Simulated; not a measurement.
# H2Cr, a composed functional: a self-consistent calculation at fixed positions

Program: an electronic-structure code (development build), plane waves with its own PAW datasets. The cell is strained, with displaced atoms. It was generated, and needn't be a real material.

## Input

Lengths are in Å, energies in eV and positions fractional. Keys for the starting density, mixing and convergence are left out.

```yaml
crystal:
  lattice:
    - [0.024192, 1.988039, 1.998187]
    - [1.95106, 0.033797, 1.988582]
    - [1.956976, 1.984351, 0.02788]
  atoms:
    - { symbol: H, position: [0.216303, 0.331954, 0.213976] }
    - { symbol: H, position: [0.720142, 0.795555, 0.708548] }
    - { symbol: Cr, position: [0.059869, 0.065362, 0.935458], spin: 3.0 }
kpoints:
  mp_grid: { grid: [8, 8, 8], shift: [0, 0, 0] }
magnetization:
  spin_polarized: true
scf:
  occupations: { method: fermi_dirac, width: 0.0818 }
hamiltonian:
  pseudopotentials: { kind: paw }
  xc: { exchange: pbesol, correlation: pbesol, exx: { coeff: 0.158 } }
basis:
  ecutwfc: 420
```

## Result

- Free energy: -3384.2036 eV per cell, -1128.0679 eV per atom (its zero depends on the PAW datasets)
- Energy extrapolated to zero smearing: -3384.2000 eV per cell
- Valence electrons: 16
- k-points at the start of the run: 260
- Spin: collinear
- Total spin moment of the cell: about 0.8 μB

Electrons near each atom are the smooth valence density's integral over a sphere (radii in Å: H 0.66, Cr 1.40). The spheres may overlap, only waves up to 11 Å⁻¹ are summed, and the values aren't ionic charges. The spin moments are the program's own, from other spheres that don't overlap.

| Atom | Electrons | Spin moment, μB |
|---|---|---|
| H 1 | 0.84 | -0.01 |
| H 2 | 0.86 | -0.01 |
| Cr 3 | 14.55 | 0.53 |

Long-wave Fourier components of the smooth valence density, as the integral over the cell of the density times exp(-iG·r), in electrons:

| h k l | d, Å | Re | Im |
|---|---|---|---|
| 1 1 1 | 2.300 | 7.18 | -2.84 |
| 1 0 0 | 2.262 | 6.94 | -2.76 |
| 0 0 1 | 2.257 | 6.82 | 2.94 |
| 0 1 0 | 2.248 | 6.69 | -2.91 |
| 1 1 0 | 1.979 | 3.74 | -4.47 |
| 1 0 1 | 1.969 | 5.70 | -0.20 |
| 0 1 1 | 1.942 | 5.53 | 0.11 |
| 2 1 1 | 1.409 | 3.39 | -2.61 |
| 1 1 2 | 1.393 | 4.36 | 0.23 |
| 1 2 1 | 1.392 | 3.18 | -2.93 |
| 0 1 -1 | 1.383 | 3.01 | -3.07 |
| 1 0 -1 | 1.380 | 3.19 | -2.70 |
| 1 -1 0 | 1.372 | 4.15 | 0.41 |
| 2 2 1 | 1.202 | 1.05 | -2.59 |

This state isn't known to be the ground state.
